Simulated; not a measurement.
# Ag2Mg4Ga2S8, PBE: a self-consistent calculation at fixed positions

Program: an electronic-structure code (development build), plane waves with its own PAW datasets. The cell is a known structure type with other elements put in, then strained and with its atoms displaced. It was generated, and needn't be a real material.

## Input

Lengths are in Å, energies in eV and positions fractional. Keys for the starting density, mixing and convergence are left out.

```yaml
crystal:
  lattice:
    - [7.860621, 0.259586, -0.091778]
    - [0.221312, 6.785843, 0.107002]
    - [-0.074435, 0.10179, 6.519043]
  atoms:
    - { symbol: Ag, position: [0.981624, 0.340919, 0.51963] }
    - { symbol: Ag, position: [0.492088, 0.652704, 0.018616] }
    - { symbol: Mg, position: [0.277371, 0.844827, 0.541955] }
    - { symbol: Mg, position: [0.251803, 0.213799, 0.0109] }
    - { symbol: Mg, position: [0.730718, 0.825791, 0.505214] }
    - { symbol: Mg, position: [0.753355, 0.160882, 0.980778] }
    - { symbol: Ga, position: [0.523602, 0.332729, 0.512718] }
    - { symbol: Ga, position: [0.009701, 0.655563, 0.975186] }
    - { symbol: S, position: [0.24864, 0.164003, 0.382312] }
    - { symbol: S, position: [0.224776, 0.83704, 0.891977] }
    - { symbol: S, position: [0.742989, 0.154219, 0.409506] }
    - { symbol: S, position: [0.762315, 0.862798, 0.876899] }
    - { symbol: S, position: [0.00604, 0.667791, 0.394416] }
    - { symbol: S, position: [0.510278, 0.316614, 0.868984] }
    - { symbol: S, position: [0.484399, 0.628539, 0.380591] }
    - { symbol: S, position: [0.026277, 0.357246, 0.885093] }
kpoints:
  mp_grid: { grid: [3, 3, 3], shift: [0.0, 0.0, 0.5] }
magnetization:
  spin_polarized: false
scf:
  occupations: { method: fermi_dirac }
  lower_state_search: "off"
hamiltonian:
  pseudopotentials: { kind: paw }
  xc: pbe
basis:
  ecutwfc: 420
```

## Result

- Free energy: -37671.1248 eV per cell, -2354.4453 eV per atom (its zero depends on the PAW datasets)
- Energy extrapolated to zero smearing: -37671.1247 eV per cell
- Valence electrons: 152
- k-points at the start of the run: 14
- Spin: not polarised

Electrons near each atom are the smooth valence density's integral over a sphere (radii in Å: Ag 1.40, Mg 1.40, Ga 1.40, S 1.32). The spheres may overlap, only waves up to 11 Å⁻¹ are summed, and the values aren't ionic charges.

| Atom | Electrons |
|---|---|
| Ag 1 | 18.26 |
| Ag 2 | 18.13 |
| Mg 3 | 9.16 |
| Mg 4 | 9.34 |
| Mg 5 | 9.14 |
| Mg 6 | 9.30 |
| Ga 7 | 12.34 |
| Ga 8 | 12.25 |
| S 9 | 5.38 |
| S 10 | 5.49 |
| S 11 | 5.52 |
| S 12 | 5.47 |
| S 13 | 5.36 |
| S 14 | 5.53 |
| S 15 | 5.57 |
| S 16 | 5.66 |

Long-wave Fourier components of the smooth valence density, as its integral over the cell times exp(-iG·r), in electrons:

| h k l | d, Å | Re | Im |
|---|---|---|---|
| 1 0 0 | 7.846 | -1.46 | 1.00 |
| 0 1 0 | 6.772 | -15.6 | -2.61 |
| 0 0 1 | 6.515 | -0.90 | 6.92 |
| 1 1 0 | 5.303 | 2.03 | -5.59 |
| 1 0 -1 | 5.074 | -5.75 | -10.9 |
| 1 -1 0 | 4.967 | -3.81 | 10.2 |
| 1 0 1 | 4.953 | -8.09 | -0.93 |
| 0 1 1 | 4.773 | -1.12 | 17.2 |
| 0 1 -1 | 4.621 | -3.79 | 14.5 |
| 1 1 1 | 4.131 | 1.46 | 7.01 |
| 1 1 -1 | 4.095 | 6.71 | 7.12 |
| 1 -1 -1 | 4.027 | 6.29 | 10.1 |
| 2 0 0 | 3.923 | 18.1 | -0.44 |
| 1 -1 1 | 3.877 | 10.6 | -2.77 |

This state isn't known to be the ground state.
